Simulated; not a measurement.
# Cl4Se4Nb2, PBE: a self-consistent calculation at fixed positions

Program: an electronic-structure code (development build), plane waves with its own PAW datasets. The cell is strained, with displaced atoms. It was generated, and needn't be a real material.

## Input

Lengths are in Å, energies in eV and positions fractional. Keys for the starting density, mixing and convergence are left out.

```yaml
crystal:
  lattice:
    - [6.311497, -0.046599, 0.008558]
    - [-3.193414, 5.669278, 0.048212]
    - [-2.63177, 1.844403, 6.536616]
  atoms:
    - { symbol: Cl, position: [0.533203, 0.333787, 0.212605] }
    - { symbol: Cl, position: [0.413039, 0.65228, 0.781386] }
    - { symbol: Se, position: [0.904847, 0.091581, 0.638134] }
    - { symbol: Se, position: [0.087983, 0.900917, 0.304013] }
    - { symbol: Cl, position: [0.150859, 0.485561, 0.19243] }
    - { symbol: Cl, position: [0.816775, 0.479522, 0.762103] }
    - { symbol: Se, position: [0.277979, 0.106475, 0.821759] }
    - { symbol: Se, position: [0.738057, 0.93096, 0.174005] }
    - { symbol: Nb, position: [0.156177, 0.295151, 0.029465] }
    - { symbol: Nb, position: [0.870702, 0.737132, 0.036025] }
kpoints:
  mp_grid: { grid: [4, 4, 3], shift: [0.5, 0.5, 0.0] }
magnetization:
  spin_polarized: false
scf:
  occupations: { method: fermi_dirac }
  lower_state_search: "off"
hamiltonian:
  pseudopotentials: { kind: paw }
  xc: pbe
basis:
  ecutwfc: 420
```

## Result

- Free energy: -35302.8477 eV per cell, -3530.2848 eV per atom (its zero depends on the PAW datasets)
- Energy extrapolated to zero smearing: -35302.8071 eV per cell
- Valence electrons: 118
- k-points at the start of the run: 24
- Spin: not polarised

Electrons near each atom are the smooth valence density's integral over a sphere (radii in Å: Cl 1.28, Se 1.40, Nb 1.40). The spheres may overlap, only waves up to 11 Å⁻¹ are summed, and the values aren't ionic charges.

| Atom | Electrons |
|---|---|
| Cl 1 | 6.43 |
| Cl 2 | 6.25 |
| Se 3 | 15.01 |
| Se 4 | 15.63 |
| Cl 5 | 6.56 |
| Cl 6 | 6.18 |
| Se 7 | 15.08 |
| Se 8 | 15.34 |
| Nb 9 | 11.91 |
| Nb 10 | 11.44 |

Long-wave Fourier components of the smooth valence density, as its integral over the cell times exp(-iG·r), in electrons:

| h k l | d, Å | Re | Im |
|---|---|---|---|
| 0 0 1 | 6.523 | 25.5 | -6.24 |
| 0 1 0 | 5.424 | 25.6 | -3.37 |
| 1 0 0 | 5.363 | 27.9 | -1.53 |
| 1 -1 -1 | 5.221 | 13.0 | 1.90 |
| 1 -1 0 | 4.971 | 31.3 | 1.24 |
| 0 1 1 | 4.891 | 9.92 | -2.30 |
| 1 0 -1 | 4.628 | -7.89 | 1.43 |
| 1 0 1 | 3.783 | 4.26 | -9.74 |
| 0 1 -1 | 3.696 | -22.6 | 3.66 |
| 1 -1 -2 | 3.538 | -32.5 | 12.0 |
| 1 -1 1 | 3.310 | 8.55 | -4.54 |
| 0 0 2 | 3.261 | -24.8 | -12.7 |
| 1 -2 -1 | 3.250 | 9.69 | -11.0 |
| 0 1 2 | 3.217 | -15.2 | -3.79 |

This state isn't known to be the ground state.
